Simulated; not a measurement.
# Cs2Cl5BrV, BLYP with spin-orbit coupling: a self-consistent calculation at fixed positions

Program: an electronic-structure code (development build), plane waves with its own PAW datasets. The cell is a crystal's, with a point defect. It was generated, and needn't be a real material.

## Input

Lengths are in Å, energies in eV and positions fractional. Keys for the starting density, mixing and convergence are left out.

```yaml
crystal:
  lattice:
    - [-0.011234, 5.170273, 5.138752]
    - [5.139278, -0.006324, 5.133843]
    - [5.142561, 5.168646, -0.009607]
  atoms:
    - { symbol: Cs, position: [0.22967, 0.283883, 0.261864] }
    - { symbol: Cs, position: [0.749663, 0.717971, 0.766946] }
    - { symbol: Cl, position: [0.800272, 0.199416, 0.26658] }
    - { symbol: Br, position: [0.233973, 0.775569, 0.217881] }
    - { symbol: Cl, position: [0.239141, 0.744529, 0.825593] }
    - { symbol: Cl, position: [0.795005, 0.212321, 0.75515] }
    - { symbol: Cl, position: [0.228175, 0.246496, 0.743825] }
    - { symbol: Cl, position: [0.757915, 0.80068, 0.216649] }
    - { symbol: V, position: [0.997469, 0.966439, 0.009938] }
kpoints:
  mp_grid: { grid: [3, 3, 3], shift: [0.5, 0.0, 0.5] }
magnetization:
  noncollinear: true
  spin_orbit: true
scf:
  occupations: { method: fermi_dirac }
hamiltonian:
  pseudopotentials: { kind: paw_fr }
  xc: blyp
basis:
  ecutwfc: 420
```

## Result

- Free energy: -22537.4249 eV per cell, -2504.1583 eV per atom (its zero depends on the PAW datasets)
- Energy extrapolated to zero smearing: -22537.2966 eV per cell
- Valence electrons: 73
- k-points at the start of the run: 14
- Spin: spinor wavefunctions, with every site's spin moment under 0.01 μB

Electrons near each atom are the smooth valence density's integral over a sphere (radii in Å: Cs 1.40, Cl 1.28, Br 1.40, V 1.40). The spheres may overlap, only waves up to 11 Å⁻¹ are summed, and the values aren't ionic charges.

| Atom | Electrons |
|---|---|
| Cs 1 | 6.70 |
| Cs 2 | 6.69 |
| Cl 3 | 6.19 |
| Br 4 | 6.19 |
| Cl 5 | 6.32 |
| Cl 6 | 6.22 |
| Cl 7 | 6.19 |
| Cl 8 | 6.31 |
| V 9 | 12.59 |

Long-wave Fourier components of the smooth valence density, as its integral over the cell times exp(-iG·r), in electrons:

| h k l | d, Å | Re | Im |
|---|---|---|---|
| 1 0 0 | 5.957 | 17.6 | 0.07 |
| 0 0 1 | 5.955 | 15.7 | -0.74 |
| 0 1 0 | 5.950 | 14.2 | 1.83 |
| 1 1 1 | 5.940 | 17.6 | 1.54 |
| 1 0 1 | 5.173 | 9.87 | -2.67 |
| 0 1 1 | 5.146 | 10.3 | 5.02 |
| 1 1 0 | 5.141 | 9.96 | 2.89 |
| 1 -1 0 | 3.651 | 10.2 | 4.09 |
| 0 1 -1 | 3.648 | 8.69 | 9.68 |
| 1 1 2 | 3.646 | 10.8 | 4.61 |
| 2 1 1 | 3.645 | 9.25 | -1.06 |
| 1 0 -1 | 3.642 | 8.73 | -0.10 |
| 1 2 1 | 3.632 | 7.86 | 5.35 |
| 2 0 1 | 3.117 | 6.19 | -1.13 |

A later search on this cell and these settings reached a state 19 meV per atom lower, so the state above isn't the ground state.
